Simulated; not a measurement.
# K2In4S8, r2SCAN: a self-consistent calculation at fixed positions

Program: an electronic-structure code (development build), plane waves with its own PAW datasets. The cell is a known structure type with other elements put in, then strained and with its atoms displaced. It was generated, and needn't be a real material.

## Input

Lengths are in Å, energies in eV and positions fractional. Keys for the starting density, mixing and convergence are left out.

```yaml
crystal:
  lattice:
    - [-0.015955, 5.701135, 5.681515]
    - [5.711406, -0.010434, 5.675994]
    - [5.720417, 5.704624, -0.019445]
  atoms:
    - { symbol: K, position: [0.991319, 0.008648, 0.990707] }
    - { symbol: K, position: [0.249982, 0.25874, 0.25536] }
    - { symbol: In, position: [0.624995, 0.625787, 0.616183] }
    - { symbol: In, position: [0.134949, 0.628971, 0.613973] }
    - { symbol: In, position: [0.629321, 0.618272, 0.120213] }
    - { symbol: In, position: [0.621325, 0.146517, 0.60644] }
    - { symbol: S, position: [0.386691, 0.391444, 0.372213] }
    - { symbol: S, position: [0.412269, 0.857691, 0.866493] }
    - { symbol: S, position: [0.364424, 0.38503, 0.847951] }
    - { symbol: S, position: [0.876381, 0.412423, 0.851985] }
    - { symbol: S, position: [0.835653, 0.381566, 0.377451] }
    - { symbol: S, position: [0.865724, 0.867505, 0.85634] }
    - { symbol: S, position: [0.393183, 0.84836, 0.387403] }
    - { symbol: S, position: [0.86166, 0.866336, 0.422267] }
kpoints:
  mp_grid: { grid: [3, 3, 3], shift: [0.0, 0.5, 0.5] }
magnetization:
  spin_polarized: false
scf:
  occupations: { method: fermi_dirac }
  lower_state_search: "off"
hamiltonian:
  pseudopotentials: { kind: paw }
  xc: r2scan
basis:
  ecutwfc: 500
```

## Result

- Free energy: -32786.5364 eV per cell, -2341.8955 eV per atom (its zero depends on the PAW datasets)
- Energy extrapolated to zero smearing: -32786.3000 eV per cell
- Valence electrons: 118
- k-points at the start of the run: 14
- Spin: not polarised

Electrons near each atom are the smooth valence density's integral over a sphere (radii in Å: K 1.40, In 1.40, S 1.32). The spheres may overlap, only waves up to 11 Å⁻¹ are summed, and the values aren't ionic charges.

| Atom | Electrons |
|---|---|
| K 1 | 8.00 |
| K 2 | 8.05 |
| In 3 | 11.19 |
| In 4 | 11.24 |
| In 5 | 11.23 |
| In 6 | 11.24 |
| S 7 | 5.30 |
| S 8 | 5.20 |
| S 9 | 5.23 |
| S 10 | 5.24 |
| S 11 | 5.29 |
| S 12 | 5.21 |
| S 13 | 5.24 |
| S 14 | 5.23 |

Long-wave Fourier components of the smooth valence density, as its integral over the cell times exp(-iG·r), in electrons:

| h k l | d, Å | Re | Im |
|---|---|---|---|
| 0 0 1 | 6.602 | -13.1 | 10.0 |
| 1 0 0 | 6.596 | -11.3 | 10.8 |
| 0 1 0 | 6.588 | -12.8 | 9.67 |
| 1 1 1 | 6.572 | -11.4 | -11.5 |
| 0 1 1 | 5.724 | -1.08 | 0.72 |
| 1 0 1 | 5.708 | 1.99 | 1.44 |
| 1 1 0 | 5.688 | 1.39 | 0.43 |
| 1 -1 0 | 4.044 | 13.3 | 0.52 |
| 1 0 -1 | 4.044 | 13.2 | -1.72 |
| 1 1 2 | 4.039 | 13.3 | -0.09 |
| 0 1 -1 | 4.034 | 13.5 | -0.63 |
| 1 2 1 | 4.026 | 13.0 | 1.78 |
| 2 1 1 | 4.024 | 13.2 | -0.13 |
| 1 -1 -1 | 3.453 | 17.5 | 16.7 |

This state isn't known to be the ground state.
